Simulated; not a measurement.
# Sn2GaSe4, r2SCAN: a self-consistent calculation at fixed positions

Program: an electronic-structure code (development build), plane waves with its own PAW datasets. The cell is a known structure type with other elements put in, at an estimated volume. It was generated, and needn't be a real material.

## Input

Lengths are in Å, energies in eV and positions fractional. Keys for the starting density, mixing and convergence are left out.

```yaml
crystal:
  lattice:
    - [0.0, 5.616184, 0.0]
    - [5.616184, 0.0, 0.0]
    - [2.808092, 2.808092, -5.567079]
  atoms:
    - { symbol: Sn, position: [0.25, 0.75, 0.5] }
    - { symbol: Ga, position: [0.75, 0.25, 0.5] }
    - { symbol: Se, position: [0.8816, 0.3103, 0.7628] }
    - { symbol: Se, position: [0.6897, 0.6444, 0.2372] }
    - { symbol: Se, position: [0.3556, 0.9269, 0.7628] }
    - { symbol: Se, position: [0.0731, 0.1184, 0.2372] }
    - { symbol: Sn, position: [0.5, 0.5, 0.0] }
kpoints:
  mp_grid: { grid: [4, 4, 3], shift: [0.5, 0.5, 0.5] }
magnetization:
  spin_polarized: false
scf:
  occupations: { method: gaussian, width: 0.0323 }
  lower_state_search: "off"
hamiltonian:
  pseudopotentials: { kind: paw }
  xc: r2scan
basis:
  ecutwfc: 500
```

## Result

- Free energy: -37780.9553 eV per cell, -5397.2793 eV per atom (its zero depends on the PAW datasets)
- Energy extrapolated to zero smearing: -37780.9535 eV per cell
- Valence electrons: 105
- k-points at the start of the run: 24
- Spin: not polarised

Electrons near each atom are the smooth valence density's integral over a sphere (radii in Å: Sn 1.40, Ga 1.40, Se 1.40). The spheres may overlap, only waves up to 11 Å⁻¹ are summed, and the values aren't ionic charges.

| Atom | Electrons |
|---|---|
| Sn 1 | 12.32 |
| Ga 2 | 12.34 |
| Se 3 | 15.14 |
| Se 4 | 15.14 |
| Se 5 | 15.14 |
| Se 6 | 15.14 |
| Sn 7 | 12.29 |

Long-wave Fourier components of the smooth valence density, as its integral over the cell times exp(-iG·r), in electrons:

| h k l | d, Å | Re | Im |
|---|---|---|---|
| 0 0 1 | 5.567 | -6.83 | 0.00 |
| 0 1 0 | 5.014 | -2.16 | -5.15 |
| 0 1 1 | 5.014 | -2.16 | 5.15 |
| 1 0 0 | 5.014 | -2.16 | 5.15 |
| 1 0 1 | 5.014 | -2.16 | -5.15 |
| 1 1 1 | 3.971 | -8.70 | 0.00 |
| 1 -1 0 | 3.971 | -8.70 | 0.00 |
| 1 1 0 | 3.233 | 26.8 | -42.5 |
| 1 1 2 | 3.233 | 26.8 | 42.5 |
| 1 -1 1 | 3.233 | 26.8 | -42.5 |
| 1 -1 -1 | 3.233 | 26.8 | 42.5 |
| 0 1 2 | 3.096 | -14.3 | 4.05 |
| 0 1 -1 | 3.096 | -14.3 | -4.05 |
| 1 0 2 | 3.096 | -14.3 | -4.05 |

This state isn't known to be the ground state.
